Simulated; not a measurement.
# Ga4Hf8, a composed functional: a self-consistent calculation at fixed positions

Program: an electronic-structure code (development build), plane waves with its own PAW datasets. The cell is strained, with displaced atoms. It was generated, and needn't be a real material.

## Input

Lengths are in Å, energies in eV and positions fractional. Keys for the starting density, mixing and convergence are left out.

```yaml
crystal:
  lattice:
    - [0.004166, 6.529794, 5.179851]
    - [3.26652, -3.260271, 2.586712]
    - [3.261643, 3.259915, -2.580997]
  atoms:
    - { symbol: Ga, position: [0.108395, 0.114795, 0.877435] }
    - { symbol: Ga, position: [0.627143, 0.587765, 0.380955] }
    - { symbol: Ga, position: [0.371008, 0.369228, 0.631427] }
    - { symbol: Ga, position: [0.877523, 0.919662, 0.129026] }
    - { symbol: Hf, position: [0.304154, 0.828629, 0.487575] }
    - { symbol: Hf, position: [0.820085, 0.337047, 0.993944] }
    - { symbol: Hf, position: [0.076326, 0.278605, 0.406508] }
    - { symbol: Hf, position: [0.597573, 0.776078, 0.932288] }
    - { symbol: Hf, position: [0.170913, 0.686661, 0.029167] }
    - { symbol: Hf, position: [0.626196, 0.121232, 0.488618] }
    - { symbol: Hf, position: [0.424901, 0.232296, 0.072553] }
    - { symbol: Hf, position: [0.91155, 0.734909, 0.548361] }
kpoints:
  mp_grid: { grid: [3, 4, 4], shift: [0.0, 0.5, 0.5] }
magnetization:
  spin_polarized: false
scf:
  occupations: { method: fermi_dirac }
  lower_state_search: "off"
hamiltonian:
  pseudopotentials: { kind: paw }
  xc: { exchange: rpbe, correlation: pbe }
basis:
  ecutwfc: 420
```

## Result

- Free energy: -141026.8160 eV per cell, -11752.2347 eV per atom (its zero depends on the PAW datasets)
- Energy extrapolated to zero smearing: -141026.6418 eV per cell
- Valence electrons: 260
- k-points at the start of the run: 24
- Spin: not polarised

Electrons near each atom are the smooth valence density's integral over a sphere (radii in Å: Ga 1.40, Hf 1.40). The spheres may overlap, only waves up to 11 Å⁻¹ are summed, and the values aren't ionic charges.

| Atom | Electrons |
|---|---|
| Ga 1 | 12.67 |
| Ga 2 | 12.71 |
| Ga 3 | 12.62 |
| Ga 4 | 12.76 |
| Hf 5 | 24.13 |
| Hf 6 | 24.05 |
| Hf 7 | 24.07 |
| Hf 8 | 24.07 |
| Hf 9 | 24.05 |
| Hf 10 | 24.16 |
| Hf 11 | 24.05 |
| Hf 12 | 24.10 |

Long-wave Fourier components of the smooth valence density, as its integral over the cell times exp(-iG·r), in electrons:

| h k l | d, Å | Re | Im |
|---|---|---|---|
| 1 0 0 | 8.115 | -1.22 | 0.28 |
| 0 1 0 | 5.087 | 7.56 | 1.46 |
| 0 0 1 | 5.080 | 0.17 | -12.6 |
| 1 -1 0 | 4.615 | -9.68 | -6.04 |
| 1 0 1 | 4.615 | -4.36 | 1.68 |
| 1 1 0 | 4.058 | -6.58 | 6.81 |
| 2 0 0 | 4.058 | 1.04 | -9.94 |
| 1 0 -1 | 4.051 | -1.30 | 9.20 |
| 0 1 -1 | 4.050 | 2.66 | -6.40 |
| 1 -1 1 | 4.007 | 0.82 | 9.94 |
| 2 0 1 | 3.419 | -9.77 | -1.52 |
| 2 -1 0 | 3.418 | -0.44 | 13.5 |
| 1 1 -1 | 3.333 | 7.58 | -2.76 |
| 0 1 1 | 3.264 | -18.9 | -4.47 |

This state isn't known to be the ground state.
